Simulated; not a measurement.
# Ag2Er2, PBE +U with spin-orbit coupling: a self-consistent calculation at fixed positions

Program: an electronic-structure code (development build), plane waves with its own PAW datasets. The cell is strained, with displaced atoms. It was generated, and needn't be a real material.

## Input

Lengths are in Å, energies in eV and positions fractional. Keys for the starting density, mixing and convergence are left out.

```yaml
crystal:
  lattice:
    - [7.261245, -0.000108, 0.001117]
    - [-5.4e-05, 3.637614, 0.002489]
    - [0.000559, 0.002489, 3.628204]
  atoms:
    - { symbol: Ag, position: [0.992244, 0.031136, 0.92896] }
    - { symbol: Ag, position: [0.504935, 0.956692, 0.04143] }
    - { symbol: Er, position: [0.275425, 0.453413, 0.55275] }
    - { symbol: Er, position: [0.755846, 0.497349, 0.516286] }
kpoints:
  mp_grid: { grid: [3, 5, 5], shift: [0.5, 0.0, 0.0] }
magnetization:
  noncollinear: true
  spin_orbit: true
scf:
  occupations: { method: gaussian, width: 0.0119 }
hamiltonian:
  pseudopotentials: { kind: paw_fr }
  xc: pbe
  hubbard:
    projectors: all-electron-ortho-atomic
    sites: [{ species: Ag, l: d, u_eff: 3.64 }]
basis:
  ecutwfc: 420
```

## Result

- Free energy: -39386.7239 eV per cell, -9846.6810 eV per atom (its zero depends on the PAW datasets)
- Energy extrapolated to zero smearing: -39386.7177 eV per cell
- Valence electrons: 82
- k-points at the start of the run: 38
- Spin: spinor wavefunctions, with every site's spin moment under 0.01 μB

Electrons near each atom are the smooth valence density's integral over a sphere (radii in Å: Ag 1.40, Er 1.40). The spheres may overlap, only waves up to 11 Å⁻¹ are summed, and the values aren't ionic charges.

| Atom | Electrons |
|---|---|
| Ag 1 | 18.15 |
| Ag 2 | 18.20 |
| Er 3 | 19.96 |
| Er 4 | 19.97 |

Eigenvalues of the Hubbard occupation matrices (spin and orbital together):

- Ag 1 4d: 0.98 0.98 0.98 0.98 0.98 0.98 0.98 0.98 0.98 0.98
- Ag 2 4d: 0.97 0.97 0.98 0.98 0.98 0.98 0.98 0.98 0.98 0.98

Long-wave Fourier components of the smooth valence density, as its integral over the cell times exp(-iG·r), in electrons:

| h k l | d, Å | Re | Im |
|---|---|---|---|
| 1 0 0 | 7.261 | -2.48 | 1.65 |
| 0 1 0 | 3.638 | -3.87 | -3.89 |
| 2 0 0 | 3.631 | -2.99 | 6.79 |
| 0 0 1 | 3.628 | -4.69 | 9.43 |
| 1 -1 0 | 3.252 | 6.06 | 5.73 |
| 1 1 0 | 3.252 | -2.06 | -5.31 |
| 1 0 1 | 3.246 | 4.02 | 8.55 |
| 1 0 -1 | 3.245 | -2.29 | -8.43 |
| 0 1 1 | 2.571 | 47.9 | 1.27 |
| 2 -1 0 | 2.570 | 44.7 | -9.10 |
| 2 1 0 | 2.570 | 47.9 | 0.14 |
| 0 1 -1 | 2.567 | 41.9 | 8.15 |
| 2 0 1 | 2.567 | 43.2 | -7.94 |
| 2 0 -1 | 2.566 | 47.3 | -1.08 |

A later search on this cell and these settings reached a state 523 meV per atom lower, so the state above isn't the ground state. An open f shell has many self-consistent states, and a run often ends in a higher one.
